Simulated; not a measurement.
# CeIn5Co, PBE: a self-consistent calculation at fixed positions

Program: an electronic-structure code (development build), plane waves with its own PAW datasets. The cell matches entry 1524640 of the Crystallography Open Database, at 1.019 times its volume per atom.

## Input

Lengths are in Å, energies in eV and positions fractional. Keys for the starting density, mixing and convergence are left out.

```yaml
crystal:
  lattice:
    - [4.62996, 0.0, 0.0]
    - [0.0, 4.62996, 0.0]
    - [0.0, 0.0, 7.587458]
  atoms:
    - { symbol: Ce, position: [0.0, 0.0, 0.0] }
    - { symbol: In, position: [0.0, 0.5, 0.3103] }
    - { symbol: In, position: [0.5, 0.0, 0.3103] }
    - { symbol: In, position: [0.0, 0.5, 0.6897] }
    - { symbol: In, position: [0.5, 0.0, 0.6897] }
    - { symbol: Co, position: [0.0, 0.0, 0.5] }
    - { symbol: In, position: [0.5, 0.5, 0.0] }
kpoints:
  mp_grid: { grid: [4, 4, 3], shift: [0.5, 0.5, 0.0] }
magnetization:
  spin_polarized: false
scf:
  occupations: { method: fermi_dirac }
  lower_state_search: "off"
hamiltonian:
  pseudopotentials: { kind: paw }
  xc: pbe
basis:
  ecutwfc: 420
```

## Result

- Free energy: -39692.9232 eV per cell, -5670.4176 eV per atom (its zero depends on the PAW datasets)
- Energy extrapolated to zero smearing: -39692.7949 eV per cell
- Valence electrons: 94
- k-points at the start of the run: 6
- Spin: not polarised

Electrons near each atom are the smooth valence density's integral over a sphere (radii in Å: Ce 1.40, In 1.40, Co 1.39). The spheres may overlap, only waves up to 11 Å⁻¹ are summed, and the values aren't ionic charges.

| Atom | Electrons |
|---|---|
| Ce 1 | 9.38 |
| In 2 | 11.52 |
| In 3 | 11.52 |
| In 4 | 11.52 |
| In 5 | 11.52 |
| Co 6 | 16.60 |
| In 7 | 11.51 |

Long-wave Fourier components of the smooth valence density, as its integral over the cell times exp(-iG·r), in electrons:

| h k l | d, Å | Re | Im |
|---|---|---|---|
| 0 0 1 | 7.588 | -11.6 | 0.00 |
| 0 1 0 | 4.630 | 12.7 | 0.00 |
| 1 0 0 | 4.630 | 12.7 | 0.00 |
| 0 1 1 | 3.952 | -16.9 | 0.00 |
| 0 1 -1 | 3.952 | -16.9 | 0.00 |
| 1 0 1 | 3.952 | -16.9 | 0.00 |
| 1 0 -1 | 3.952 | -16.9 | 0.00 |
| 0 0 2 | 3.794 | 3.26 | 0.00 |
| 1 1 0 | 3.274 | -6.07 | 0.00 |
| 1 -1 0 | 3.274 | -6.07 | 0.00 |
| 1 1 1 | 3.006 | 10.6 | 0.00 |
| 1 1 -1 | 3.006 | 10.6 | 0.00 |
| 1 -1 1 | 3.006 | 10.6 | 0.00 |
| 1 -1 -1 | 3.006 | 10.6 | 0.00 |

This state isn't known to be the ground state.
